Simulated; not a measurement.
# Pr2O12C6H6, a composed functional: a self-consistent calculation at fixed positions

Program: an electronic-structure code (development build), plane waves with its own PAW datasets. The cell is strained, with displaced atoms. It was generated, and needn't be a real material.

## Input

Lengths are in Å, energies in eV and positions fractional. Keys for the starting density, mixing and convergence are left out.

```yaml
crystal:
  lattice:
    - [0.005881, 0.023462, 3.935649]
    - [-5.292268, -2.961686, -1.337189]
    - [5.543262, -9.299726, -0.045267]
  atoms:
    - { symbol: Pr, position: [0.983163, 0.498361, 0.49848] }
    - { symbol: Pr, position: [0.488093, 0.99918, 0.999817] }
    - { symbol: O, position: [0.566755, 0.20023, 0.200712] }
    - { symbol: O, position: [0.071889, 0.704526, 0.700618] }
    - { symbol: O, position: [0.370134, 0.599706, 0.997818] }
    - { symbol: O, position: [0.867928, 0.099241, 0.500865] }
    - { symbol: O, position: [0.06476, 0.701739, 0.300138] }
    - { symbol: O, position: [0.56285, 0.199412, 0.797845] }
    - { symbol: O, position: [0.445526, 0.378985, 0.370147] }
    - { symbol: O, position: [0.937456, 0.872773, 0.873045] }
    - { symbol: O, position: [0.073605, 0.258419, 0.000812] }
    - { symbol: O, position: [0.569964, 0.756075, 0.497939] }
    - { symbol: O, position: [0.947545, 0.876011, 0.128312] }
    - { symbol: O, position: [0.446317, 0.374359, 0.627455] }
    - { symbol: C, position: [0.359433, 0.265909, 0.270728] }
    - { symbol: C, position: [0.863694, 0.774944, 0.769369] }
    - { symbol: C, position: [0.598792, 0.960421, 0.498813] }
    - { symbol: C, position: [0.092023, 0.457791, 0.99912] }
    - { symbol: C, position: [0.864932, 0.771255, 0.230608] }
    - { symbol: C, position: [0.365753, 0.269517, 0.729189] }
    - { symbol: H, position: [0.111787, 0.240512, 0.239517] }
    - { symbol: H, position: [0.614919, 0.743273, 0.741947] }
    - { symbol: H, position: [0.867467, 0.518313, 0.999607] }
    - { symbol: H, position: [0.375865, 0.016964, 0.500797] }
    - { symbol: H, position: [0.603472, 0.738641, 0.259225] }
    - { symbol: H, position: [0.108401, 0.243737, 0.758143] }
kpoints:
  mp_grid: { grid: [5, 3, 2], shift: [0.5, 0.0, 0.5] }
magnetization:
  spin_polarized: false
scf:
  occupations: { method: gaussian, width: 0.1578 }
  lower_state_search: "off"
hamiltonian:
  pseudopotentials: { kind: paw }
  xc:
    exchange: { pbe: { weight: 1.0, kappa: 1.26, mu: 0.2551 } }
    correlation: lda
basis:
  ecutwfc: 420
```

## Result

- Free energy: -22711.3050 eV per cell, -873.5117 eV per atom (its zero depends on the PAW datasets)
- Energy extrapolated to zero smearing: -22711.0670 eV per cell
- Valence electrons: 128
- k-points at the start of the run: 15
- Spin: not polarised

Electrons near each atom are the smooth valence density's integral over a sphere (radii in Å: Pr 1.40, O 0.95, C 1.06, H 0.66). The spheres may overlap, only waves up to 11 Å⁻¹ are summed, and the values aren't ionic charges.

| Atom | Electrons |
|---|---|
| Pr 1 | 10.32 |
| Pr 2 | 10.32 |
| O 3 | 6.03 |
| O 4 | 6.01 |
| O 5 | 6.04 |
| O 6 | 6.10 |
| O 7 | 6.03 |
| O 8 | 6.05 |
| O 9 | 6.03 |
| O 10 | 6.04 |
| O 11 | 6.10 |
| O 12 | 6.06 |
| O 13 | 5.97 |
| O 14 | 5.98 |
| C 15 | 5.70 |
| C 16 | 5.71 |
| C 17 | 5.95 |
| C 18 | 5.87 |
| C 19 | 5.55 |
| C 20 | 5.64 |
| H 21 | 1.02 |
| H 22 | 1.04 |
| H 23 | 0.99 |
| H 24 | 1.02 |
| H 25 | 0.95 |
| H 26 | 0.97 |

Long-wave Fourier components of the smooth valence density, as its integral over the cell times exp(-iG·r), in electrons:

| h k l | d, Å | Re | Im |
|---|---|---|---|
| 0 0 1 | 10.822 | -0.09 | -0.16 |
| 0 1 0 | 6.056 | 0.25 | 0.10 |
| 0 0 2 | 5.411 | 14.6 | 0.36 |
| 0 1 -1 | 5.350 | 14.8 | -0.24 |
| 0 1 1 | 5.222 | 14.6 | 0.12 |
| 0 1 -2 | 4.093 | 0.31 | 0.58 |
| 0 1 2 | 3.979 | -0.94 | -0.44 |
| 1 0 0 | 3.839 | -0.25 | 0.24 |
| 1 0 -1 | 3.635 | 1.66 | -6.24 |
| 1 -1 0 | 3.623 | 2.18 | -6.02 |
| 0 0 3 | 3.607 | 0.36 | -0.07 |
| 1 0 1 | 3.602 | 1.74 | -6.78 |
| 1 -1 1 | 3.439 | 0.04 | 0.15 |
| 1 -1 -1 | 3.432 | 0.26 | 0.25 |

This state isn't known to be the ground state.
